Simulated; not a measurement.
# VCu3Se4, PBE: a self-consistent calculation at fixed positions

Program: an electronic-structure code (development build), plane waves with its own PAW datasets. The cell is a known structure type with other elements put in, then strained and with its atoms displaced. It was generated, and needn't be a real material.

## Input

Lengths are in Å, energies in eV and positions fractional. Keys for the starting density, mixing and convergence are left out.

```yaml
crystal:
  lattice:
    - [5.409318, 0.002995, 0.09553]
    - [0.002995, 5.606291, 0.021577]
    - [0.09553, 0.021577, 5.523667]
  atoms:
    - { symbol: V, position: [0.03116, 0.02043, 0.007061] }
    - { symbol: Cu, position: [0.504312, 0.968607, 0.963255] }
    - { symbol: Cu, position: [0.959166, 0.465817, 0.012671] }
    - { symbol: Cu, position: [0.995877, 0.049849, 0.542233] }
    - { symbol: Se, position: [0.274753, 0.235803, 0.258603] }
    - { symbol: Se, position: [0.231842, 0.797024, 0.750376] }
    - { symbol: Se, position: [0.759955, 0.756349, 0.227846] }
    - { symbol: Se, position: [0.781708, 0.234894, 0.763857] }
kpoints:
  mp_grid: { grid: [4, 3, 3], shift: [0.0, 0.0, 0.5] }
magnetization:
  spin_polarized: false
scf:
  occupations: { method: fermi_dirac }
  lower_state_search: "off"
hamiltonian:
  pseudopotentials: { kind: paw }
  xc: pbe
basis:
  ecutwfc: 420
```

## Result

- Free energy: -44665.5774 eV per cell, -5583.1972 eV per atom (its zero depends on the PAW datasets)
- Energy extrapolated to zero smearing: -44665.5741 eV per cell
- Valence electrons: 134
- k-points at the start of the run: 19
- Spin: not polarised

Electrons near each atom are the smooth valence density's integral over a sphere (radii in Å: V 1.40, Cu 1.40, Se 1.40). The spheres may overlap, only waves up to 11 Å⁻¹ are summed, and the values aren't ionic charges.

| Atom | Electrons |
|---|---|
| V 1 | 12.94 |
| Cu 2 | 19.02 |
| Cu 3 | 18.90 |
| Cu 4 | 19.37 |
| Se 5 | 15.16 |
| Se 6 | 15.51 |
| Se 7 | 15.20 |
| Se 8 | 15.89 |

Long-wave Fourier components of the smooth valence density, as its integral over the cell times exp(-iG·r), in electrons:

| h k l | d, Å | Re | Im |
|---|---|---|---|
| 0 1 0 | 5.606 | 35.0 | -7.59 |
| 0 0 1 | 5.521 | 31.0 | 6.72 |
| 1 0 0 | 5.407 | 30.6 | 3.10 |
| 0 1 1 | 3.949 | -4.55 | 16.2 |
| 1 0 1 | 3.932 | -5.32 | 9.59 |
| 0 1 -1 | 3.919 | -5.86 | -7.16 |
| 1 1 0 | 3.893 | -5.64 | -19.2 |
| 1 -1 0 | 3.890 | -5.59 | 2.91 |
| 1 0 -1 | 3.797 | -5.86 | 1.65 |
| 1 1 1 | 3.229 | -27.1 | 38.1 |
| 1 -1 1 | 3.210 | -37.9 | -44.6 |
| 1 -1 -1 | 3.151 | -29.9 | 39.3 |
| 1 1 -1 | 3.137 | -39.0 | -53.2 |
| 0 2 0 | 2.803 | 5.44 | 3.84 |

This state isn't known to be the ground state.
